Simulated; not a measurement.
# Ge6CuCe2, PBE +U: a self-consistent calculation at fixed positions

Program: an electronic-structure code (development build), plane waves with its own PAW datasets. The cell matches entry 1540302 of the Crystallography Open Database, at 1.016 times its volume per atom.

## Input

Lengths are in Å, energies in eV and positions fractional. Keys for the starting density, mixing and convergence are left out.

```yaml
crystal:
  lattice:
    - [-4.09777015, 0.0, 0.0]
    - [0.0, -2.11906477, 10.82898802]
    - [0.0, 2.11906477, 10.82898802]
  atoms:
    - { symbol: Ge, position: [0.5, 0.126, 0.126], spin: 0.0 }
    - { symbol: Ge, position: [0.5, 0.554, 0.554], spin: 0.0 }
    - { symbol: Cu, position: [0.5, 0.233, 0.233], spin: 1.0 }
    - { symbol: Ge, position: [0.0, 0.28, 0.28], spin: 0.0 }
    - { symbol: Ge, position: [0.5, 0.897, 0.897], spin: 0.0 }
    - { symbol: Ce, position: [0.0, 0.0, 0.0], spin: -1.0 }
    - { symbol: Ge, position: [0.0, 0.392, 0.392], spin: 0.0 }
    - { symbol: Ce, position: [0.0, 0.667, 0.667], spin: 1.0 }
    - { symbol: Ge, position: [0.5, 0.782, 0.782], spin: 0.0 }
kpoints:
  mp_grid: { grid: [5, 4, 4], shift: [0.0, 0.0, 0.0] }
magnetization:
  spin_polarized: true
scf:
  occupations: { method: fermi_dirac }
hamiltonian:
  pseudopotentials: { kind: paw }
  xc: pbe
  hubbard:
    projectors: all-electron-ortho-atomic
    sites:
      - { species: Ce, l: f, u_eff: 4.97 }
      - { species: Cu, l: d, u_eff: 2.49 }
basis:
  ecutwfc: 420
```

## Result

- Free energy: -45548.0125 eV per cell, -5060.8903 eV per atom (its zero depends on the PAW datasets)
- Energy extrapolated to zero smearing: -45547.9794 eV per cell
- Valence electrons: 127
- k-points at the start of the run: 21
- Spin: collinear
- Total spin moment of the cell: about 0.0 μB

Electrons near each atom are the smooth valence density's integral over a sphere (radii in Å: Ge 1.40, Cu 1.40, Ce 1.40). The spheres may overlap, only waves up to 11 Å⁻¹ are summed, and the values aren't ionic charges. The spin moments are the program's own, from other spheres that don't overlap.

| Atom | Electrons | Spin moment, μB |
|---|---|---|
| Ge 1 | 13.12 | 0.00 |
| Ge 2 | 12.96 | 0.00 |
| Cu 3 | 19.16 | 0.00 |
| Ge 4 | 13.13 | 0.00 |
| Ge 5 | 12.84 | 0.00 |
| Ce 6 | 9.36 | -0.98 |
| Ge 7 | 12.84 | 0.00 |
| Ce 8 | 9.44 | 0.98 |
| Ge 9 | 13.03 | 0.00 |

Long-wave Fourier components of the smooth valence density, as its integral over the cell times exp(-iG·r), in electrons:

| h k l | d, Å | Re | Im |
|---|---|---|---|
| 0 1 1 | 10.829 | -20.7 | 1.01 |
| 0 2 2 | 5.415 | 6.33 | -2.60 |
| 0 0 1 | 4.159 | 2.87 | -14.8 |
| 0 1 0 | 4.159 | 2.87 | -14.8 |
| 1 0 0 | 4.098 | -24.9 | 0.00 |
| 1 1 1 | 3.833 | 9.67 | 15.5 |
| 1 -1 -1 | 3.833 | 9.67 | -15.5 |
| 0 1 2 | 3.655 | -5.67 | 17.3 |
| 0 2 1 | 3.655 | -5.67 | 17.3 |
| 0 3 3 | 3.610 | -27.5 | -4.46 |
| 1 2 2 | 3.268 | -3.43 | 7.11 |
| 1 -2 -2 | 3.268 | -3.43 | -7.11 |
| 0 2 3 | 3.029 | 4.29 | 1.23 |
| 0 3 2 | 3.029 | 4.29 | 1.23 |

This state isn't known to be the ground state. An open f shell has many self-consistent states, and a run often ends in a higher one.
